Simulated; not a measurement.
# CH4, a composed functional: a self-consistent calculation at fixed positions

Program: an electronic-structure code (development build), plane waves with its own PAW datasets. The system is an isolated atom, molecule or cluster in a periodic box.

## Input

Lengths are in Å, energies in eV and positions fractional. Keys for the starting density, mixing and convergence are left out.

```yaml
crystal:
  lattice:
    - [10.175851, 0.0, 0.0]
    - [0.0, 10.14, 0.0]
    - [0.0, 0.0, 10.08067]
  atoms:
    - { symbol: C, position: [0.496988193, 0.510837555, 0.501415259] }
    - { symbol: H, position: [0.458652127, 0.576734008, 0.425757127] }
    - { symbol: H, position: [0.578225245, 0.559213905, 0.544758087] }
    - { symbol: H, position: [0.421774755, 0.495238984, 0.574242873] }
    - { symbol: H, position: [0.528741979, 0.423265992, 0.460452605] }
kpoints:
  mp_grid: { grid: [1, 1, 1], shift: [0.0, 0.0, 0.0] }
magnetization:
  spin_polarized: false
scf:
  occupations: { method: fermi_dirac, width: 0.0111 }
  lower_state_search: "off"
hamiltonian:
  pseudopotentials: { kind: paw }
  xc: { exchange: { rpbe: 0.88, rpw86: 0.12 }, correlation: lyp }
basis:
  ecutwfc: 420
```

## Result

- Free energy: -317.7404 eV per cell, -63.5481 eV per atom (its zero depends on the PAW datasets)
- Energy extrapolated to zero smearing: -317.7404 eV per cell
- Valence electrons: 8
- k-points at the start of the run: 1
- Spin: not polarised

Electrons near each atom are the smooth valence density's integral over a sphere (radii in Å: C 1.06, H 0.66). The spheres may overlap, only waves up to 11 Å⁻¹ are summed, and the values aren't ionic charges.

| Atom | Electrons |
|---|---|
| C 1 | 4.71 |
| H 2 | 0.88 |
| H 3 | 0.92 |
| H 4 | 0.90 |
| H 5 | 0.95 |

Long-wave Fourier components of the smooth valence density, as its integral over the cell times exp(-iG·r), in electrons:

| h k l | d, Å | Re | Im |
|---|---|---|---|
| 1 0 0 | 10.176 | -7.40 | -0.15 |
| 0 1 0 | 10.140 | -7.38 | 0.58 |
| 0 0 1 | 10.081 | -7.39 | 0.06 |
| 1 1 0 | 7.183 | 6.85 | -0.35 |
| 1 -1 0 | 7.183 | 6.81 | 0.68 |
| 1 0 1 | 7.162 | 6.86 | 0.09 |
| 1 0 -1 | 7.162 | 6.84 | 0.10 |
| 0 1 1 | 7.149 | 6.83 | -0.62 |
| 0 1 -1 | 7.149 | 6.82 | -0.40 |
| 1 1 1 | 5.850 | -6.37 | 0.30 |
| 1 1 -1 | 5.850 | -6.31 | 0.39 |
| 1 -1 1 | 5.850 | -6.33 | -0.41 |
| 1 -1 -1 | 5.850 | -6.31 | -0.72 |
| 2 0 0 | 5.088 | 5.87 | 0.25 |

This state isn't known to be the ground state.
